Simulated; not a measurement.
# Sn2Mo6, a composed functional: a self-consistent calculation at fixed positions

Program: an electronic-structure code (development build), plane waves with its own PAW datasets. The cell is a known structure type with other elements put in, then strained and with its atoms displaced. It was generated, and needn't be a real material.

## Input

Lengths are in Å, energies in eV and positions fractional. Keys for the starting density, mixing and convergence are left out.

```yaml
crystal:
  lattice:
    - [5.204433, 0.00924, 0.000214]
    - [0.00924, 4.860522, 0.014343]
    - [0.000214, 0.014343, 5.074172]
  atoms:
    - { symbol: Sn, position: [0.003812, 0.999964, 0.010442] }
    - { symbol: Sn, position: [0.496878, 0.502145, 0.49314] }
    - { symbol: Mo, position: [0.258369, 0.011135, 0.495956] }
    - { symbol: Mo, position: [0.497301, 0.7613, 0.014958] }
    - { symbol: Mo, position: [0.759136, 0.993969, 0.508573] }
    - { symbol: Mo, position: [0.503014, 0.243559, 0.99504] }
    - { symbol: Mo, position: [0.013308, 0.485919, 0.755446] }
    - { symbol: Mo, position: [0.992353, 0.489953, 0.24901] }
kpoints:
  mp_grid: { grid: [4, 4, 4], shift: [0.0, 0.0, 0.0] }
magnetization:
  spin_polarized: false
scf:
  occupations: { method: fermi_dirac, width: 0.0484 }
  lower_state_search: "off"
hamiltonian:
  pseudopotentials: { kind: paw }
  xc: { exchange: r2scan, correlation: pbe }
basis:
  ecutwfc: 500
```

## Result

- Free energy: -41877.4470 eV per cell, -5234.6809 eV per atom (its zero depends on the PAW datasets)
- Energy extrapolated to zero smearing: -41877.4276 eV per cell
- Valence electrons: 112
- k-points at the start of the run: 36
- Spin: not polarised

Electrons near each atom are the smooth valence density's integral over a sphere (radii in Å: Sn 1.40, Mo 1.40). The spheres may overlap, only waves up to 11 Å⁻¹ are summed, and the values aren't ionic charges.

| Atom | Electrons |
|---|---|
| Sn 1 | 12.80 |
| Sn 2 | 12.77 |
| Mo 3 | 12.85 |
| Mo 4 | 12.97 |
| Mo 5 | 12.81 |
| Mo 6 | 12.97 |
| Mo 7 | 12.85 |
| Mo 8 | 12.89 |

Long-wave Fourier components of the smooth valence density, as its integral over the cell times exp(-iG·r), in electrons:

| h k l | d, Å | Re | Im |
|---|---|---|---|
| 1 0 0 | 5.204 | 0.01 | -0.88 |
| 0 0 1 | 5.074 | 0.41 | -1.62 |
| 0 1 0 | 4.860 | 1.27 | -1.89 |
| 1 0 1 | 3.633 | 1.28 | 0.35 |
| 1 0 -1 | 3.633 | 0.40 | -0.42 |
| 1 1 0 | 3.559 | -1.08 | -1.16 |
| 1 -1 0 | 3.546 | 0.32 | 1.72 |
| 0 1 1 | 3.520 | 2.53 | 0.12 |
| 0 1 -1 | 3.500 | -0.12 | 0.07 |
| 1 1 1 | 2.920 | -2.50 | -1.09 |
| 1 -1 -1 | 2.912 | -1.47 | 0.25 |
| 1 1 -1 | 2.908 | 2.19 | 0.59 |
| 1 -1 1 | 2.901 | -3.12 | -1.08 |
| 2 0 0 | 2.602 | 27.4 | 0.90 |

This state isn't known to be the ground state.
